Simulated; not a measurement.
# YOs2Si2, r2SCAN: a self-consistent calculation at fixed positions

Program: an electronic-structure code (development build), plane waves with its own PAW datasets. The cell is strained, with displaced atoms. It was generated, and needn't be a real material.

## Input

Lengths are in Å, energies in eV and positions fractional. Keys for the starting density, mixing and convergence are left out.

```yaml
crystal:
  lattice:
    - [-0.024471, 4.134131, 0.094415]
    - [4.215626, -0.024471, -0.071691]
    - [2.179577, 1.944205, -4.899365]
  atoms:
    - { symbol: "Y", position: [0.026218, 0.005798, 0.992188] }
    - { symbol: Os, position: [0.762392, 0.236664, 0.502711] }
    - { symbol: Os, position: [0.240588, 0.748825, 0.504806] }
    - { symbol: Si, position: [0.352422, 0.375487, 0.249272] }
    - { symbol: Si, position: [0.618656, 0.630817, 0.741366] }
kpoints:
  mp_grid: { grid: [5, 5, 4], shift: [0.0, 0.0, 0.5] }
magnetization:
  spin_polarized: false
scf:
  occupations: { method: fermi_dirac }
  lower_state_search: "off"
hamiltonian:
  pseudopotentials: { kind: paw }
  xc: r2scan
basis:
  ecutwfc: 500
```

## Result

- Free energy: -27936.7464 eV per cell, -5587.3493 eV per atom (its zero depends on the PAW datasets)
- Energy extrapolated to zero smearing: -27936.7048 eV per cell
- Valence electrons: 51
- k-points at the start of the run: 50
- Spin: not polarised

Electrons near each atom are the smooth valence density's integral over a sphere (radii in Å: Y 1.40, Os 1.40, Si 1.40). The spheres may overlap, only waves up to 11 Å⁻¹ are summed, and the values aren't ionic charges.

| Atom | Electrons |
|---|---|
| Y 1 | 8.81 |
| Os 2 | 15.14 |
| Os 3 | 15.14 |
| Si 4 | 3.99 |
| Si 5 | 4.13 |

Long-wave Fourier components of the smooth valence density, as its integral over the cell times exp(-iG·r), in electrons:

| h k l | d, Å | Re | Im |
|---|---|---|---|
| 0 0 1 | 4.905 | -18.0 | 1.01 |
| 0 1 1 | 3.920 | 3.07 | 0.03 |
| 1 0 0 | 3.870 | 5.68 | -1.36 |
| 0 1 0 | 3.825 | 4.95 | -0.16 |
| 1 0 1 | 3.747 | 2.55 | -1.03 |
| 1 -1 0 | 2.966 | -10.7 | 0.61 |
| 1 1 1 | 2.934 | -10.8 | -0.78 |
| 0 1 2 | 2.627 | 6.25 | 0.31 |
| 1 0 -1 | 2.622 | 4.17 | -0.88 |
| 1 -1 -1 | 2.603 | 19.6 | -1.29 |
| 0 1 -1 | 2.542 | 4.59 | -0.44 |
| 1 1 0 | 2.528 | 18.8 | -0.31 |
| 1 0 2 | 2.509 | 5.72 | -0.19 |
| 1 1 2 | 2.509 | 18.8 | -0.60 |

This state isn't known to be the ground state.
